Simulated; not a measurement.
# FeCoBr4, a composed functional: a self-consistent calculation at fixed positions

Program: an electronic-structure code (development build), plane waves with its own PAW datasets. The cell is a crystal's, with a point defect. It was generated, and needn't be a real material.

## Input

Lengths are in Å, energies in eV and positions fractional. Keys for the starting density, mixing and convergence are left out.

```yaml
crystal:
  lattice:
    - [5.335887, 2.989853, -0.056797]
    - [-1.852402, 3.117631, -0.069907]
    - [0.011008, -0.1292, 5.862347]
  atoms:
    - { symbol: Fe, position: [0.039879, 0.020371, 0.000692] }
    - { symbol: Co, position: [0.485963, 0.550702, 0.991829] }
    - { symbol: Br, position: [0.160788, 0.486193, 0.235601] }
    - { symbol: Br, position: [0.635156, 0.010181, 0.235297] }
    - { symbol: Br, position: [0.3304, 0.973178, 0.766114] }
    - { symbol: Br, position: [0.789121, 0.503533, 0.692556] }
kpoints:
  mp_grid: { grid: [2, 3, 2], shift: [0, 0, 0] }
magnetization:
  spin_polarized: false
scf:
  occupations: { method: cold, width: 0.0175 }
hamiltonian:
  pseudopotentials: { kind: paw }
  xc: { preset: r2scan0, exx: 0.229 }
total_charge: -1
basis:
  ecutwfc: 500
```

## Result

The hybrid ran on the mesh above. Its free energy and density were then corrected to a 3×5×3 mesh, by adding the change that an r2SCAN run showed between the two meshes.

- Free energy: -20774.2055 eV per cell, -3462.3676 eV per atom (its zero depends on the PAW datasets)
- Valence electrons: 62
- k-points at the start of the run: 8
- Spin: not polarised

Electrons near each atom are the smooth valence density's integral over a sphere (radii in Å: Fe 1.40, Co 1.39, Br 1.40). The spheres may overlap, only waves up to 11 Å⁻¹ are summed, and the values aren't ionic charges.

| Atom | Electrons |
|---|---|
| Fe 1 | 15.62 |
| Co 2 | 16.84 |
| Br 3 | 6.40 |
| Br 4 | 6.30 |
| Br 5 | 6.43 |
| Br 6 | 6.20 |

Long-wave Fourier components of the smooth valence density, as its integral over the cell times exp(-iG·r), in electrons:

| h k l | d, Å | Re | Im |
|---|---|---|---|
| 1 0 0 | 6.114 | -3.62 | -4.87 |
| 0 0 1 | 5.858 | 29.5 | 0.43 |
| 1 0 -1 | 4.271 | -1.67 | -5.30 |
| 1 0 1 | 4.189 | -2.88 | -7.87 |
| 0 1 0 | 3.623 | -0.77 | 2.90 |
| 1 -1 0 | 3.153 | 17.2 | 3.19 |
| 0 1 -1 | 3.138 | 2.01 | 3.13 |
| 1 1 0 | 3.082 | 17.8 | -8.28 |
| 2 0 0 | 3.057 | 16.7 | -5.05 |
| 0 1 1 | 3.028 | -0.60 | 1.99 |
| 0 0 2 | 2.929 | 13.6 | -1.17 |
| 1 -1 1 | 2.805 | 29.9 | 5.88 |
| 1 1 -1 | 2.778 | 13.3 | -8.12 |
| 1 -1 -1 | 2.748 | 14.0 | 3.15 |

This state isn't known to be the ground state.
